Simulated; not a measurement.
# Y2Pd4Sn2, PBE: a self-consistent calculation at fixed positions

Program: an electronic-structure code (development build), plane waves with its own PAW datasets. The cell is strained, with displaced atoms. It was generated, and needn't be a real material.

## Input

Lengths are in Å, energies in eV and positions fractional. Keys for the starting density, mixing and convergence are left out.

```yaml
crystal:
  lattice:
    - [-3.322997, 0.035977, 3.38472]
    - [3.573976, 0.230715, 3.635699]
    - [0.194738, 6.371678, 0.266692]
  atoms:
    - { symbol: "Y", position: [0.008359, 0.972391, 0.517549] }
    - { symbol: "Y", position: [0.486871, 0.471434, 0.001778] }
    - { symbol: Pd, position: [0.018615, 0.4911, 0.256251] }
    - { symbol: Pd, position: [0.506726, 0.004915, 0.746184] }
    - { symbol: Pd, position: [0.022887, 0.51656, 0.748476] }
    - { symbol: Pd, position: [0.501377, 0.985643, 0.234454] }
    - { symbol: Sn, position: [0.009859, 0.990455, 0.999842] }
    - { symbol: Sn, position: [0.497856, 0.494596, 0.504292] }
kpoints:
  mp_grid: { grid: [4, 4, 3], shift: [0.0, 0.0, 0.0] }
magnetization:
  spin_polarized: false
scf:
  occupations: { method: fermi_dirac }
  lower_state_search: "off"
hamiltonian:
  pseudopotentials: { kind: paw }
  xc: pbe
basis:
  ecutwfc: 420
```

## Result

- Free energy: -47643.3649 eV per cell, -5955.4206 eV per atom (its zero depends on the PAW datasets)
- Energy extrapolated to zero smearing: -47643.3020 eV per cell
- Valence electrons: 122
- k-points at the start of the run: 26
- Spin: not polarised

Electrons near each atom are the smooth valence density's integral over a sphere (radii in Å: Y 1.40, Pd 1.40, Sn 1.40). The spheres may overlap, only waves up to 11 Å⁻¹ are summed, and the values aren't ionic charges.

| Atom | Electrons |
|---|---|
| Y 1 | 9.03 |
| Y 2 | 9.02 |
| Pd 3 | 17.33 |
| Pd 4 | 17.37 |
| Pd 5 | 17.40 |
| Pd 6 | 17.34 |
| Sn 7 | 12.33 |
| Sn 8 | 12.33 |

Long-wave Fourier components of the smooth valence density, as the integral over the cell of the density times exp(-iG·r), in electrons:

| h k l | d, Å | Re | Im |
|---|---|---|---|
| 0 0 1 | 6.350 | 0.46 | 1.31 |
| 0 1 0 | 5.079 | 0.04 | 1.89 |
| 1 0 0 | 4.742 | -0.26 | -5.05 |
| 0 1 1 | 4.166 | 7.46 | -0.65 |
| 1 0 1 | 3.826 | 4.48 | -0.13 |
| 0 1 -1 | 3.793 | 8.72 | -1.99 |
| 1 0 -1 | 3.774 | 4.60 | -1.07 |
| 1 1 0 | 3.495 | -21.0 | 6.70 |
| 1 -1 0 | 3.438 | -21.1 | 0.89 |
| 0 0 2 | 3.175 | -20.4 | -4.06 |
| 1 1 1 | 3.166 | -4.62 | 1.28 |
| 1 -1 -1 | 3.095 | -2.97 | -0.58 |
| 1 1 -1 | 2.967 | 3.63 | -0.85 |
| 1 -1 1 | 2.956 | 2.47 | 0.33 |

This state isn't known to be the ground state.
